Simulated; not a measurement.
# C2H3Cl3, a composed functional: a self-consistent calculation at fixed positions

Program: an electronic-structure code (development build), plane waves with its own PAW datasets. The system is an isolated atom, molecule or cluster in a periodic box.

## Input

Lengths are in Å, energies in eV and positions fractional. Keys for the starting density, mixing and convergence are left out.

```yaml
crystal:
  lattice:
    - [13.885015, 0.0, 0.0]
    - [0.0, 14.166947, 0.0]
    - [0.0, 0.0, 13.89688]
  atoms:
    - { symbol: C, position: [0.529559459, 0.565840067, 0.467502062] }
    - { symbol: C, position: [0.493935691, 0.461892454, 0.506451904] }
    - { symbol: H, position: [0.581570905, 0.552780674, 0.411269119] }
    - { symbol: H, position: [0.569213792, 0.592807583, 0.529109393] }
    - { symbol: H, position: [0.469577062, 0.602751453, 0.449076354] }
    - { symbol: Cl, position: [0.59468541, 0.397248547, 0.549896794] }
    - { symbol: Cl, position: [0.439296816, 0.40881779, 0.404968515] }
    - { symbol: Cl, position: [0.40531459, 0.47922061, 0.595031485] }
kpoints:
  mp_grid: { grid: [1, 1, 1], shift: [0.0, 0.0, 0.0] }
magnetization:
  spin_polarized: false
scf:
  occupations: { method: fermi_dirac }
  lower_state_search: "off"
hamiltonian:
  pseudopotentials: { kind: paw }
  xc: { exchange: { b88: 0.16, rpw86: 0.84 }, correlation: pbesol }
basis:
  ecutwfc: 420
```

## Result

- Free energy: -3847.5418 eV per cell, -480.9427 eV per atom (its zero depends on the PAW datasets)
- Energy extrapolated to zero smearing: -3847.5418 eV per cell
- Valence electrons: 32
- k-points at the start of the run: 1
- Spin: not polarised

Electrons near each atom are the smooth valence density's integral over a sphere (radii in Å: C 1.06, H 0.66, Cl 1.28). The spheres may overlap, only waves up to 11 Å⁻¹ are summed, and the values aren't ionic charges.

| Atom | Electrons |
|---|---|
| C 1 | 4.60 |
| C 2 | 4.19 |
| H 3 | 0.89 |
| H 4 | 0.88 |
| H 5 | 0.97 |
| Cl 6 | 6.32 |
| Cl 7 | 6.35 |
| Cl 8 | 6.35 |

Long-wave Fourier components of the smooth valence density, as its integral over the cell times exp(-iG·r), in electrons:

| h k l | d, Å | Re | Im |
|---|---|---|---|
| 0 1 0 | 14.167 | -27.7 | -6.64 |
| 0 0 1 | 13.897 | -28.0 | 0.83 |
| 1 0 0 | 13.885 | -27.9 | -1.28 |
| 0 1 1 | 9.921 | 24.5 | 4.48 |
| 0 1 -1 | 9.921 | 23.9 | 6.60 |
| 1 1 0 | 9.916 | 24.0 | 7.07 |
| 1 -1 0 | 9.916 | 24.3 | -3.78 |
| 1 0 1 | 9.822 | 24.3 | 0.28 |
| 1 0 -1 | 9.822 | 24.7 | 0.59 |
| 1 1 1 | 8.072 | -21.6 | -3.75 |
| 1 1 -1 | 8.072 | -20.9 | -6.91 |
| 1 -1 1 | 8.072 | -21.2 | 2.90 |
| 1 -1 -1 | 8.072 | -21.0 | 4.38 |
| 0 2 0 | 7.083 | 17.1 | 9.86 |

This state isn't known to be the ground state.
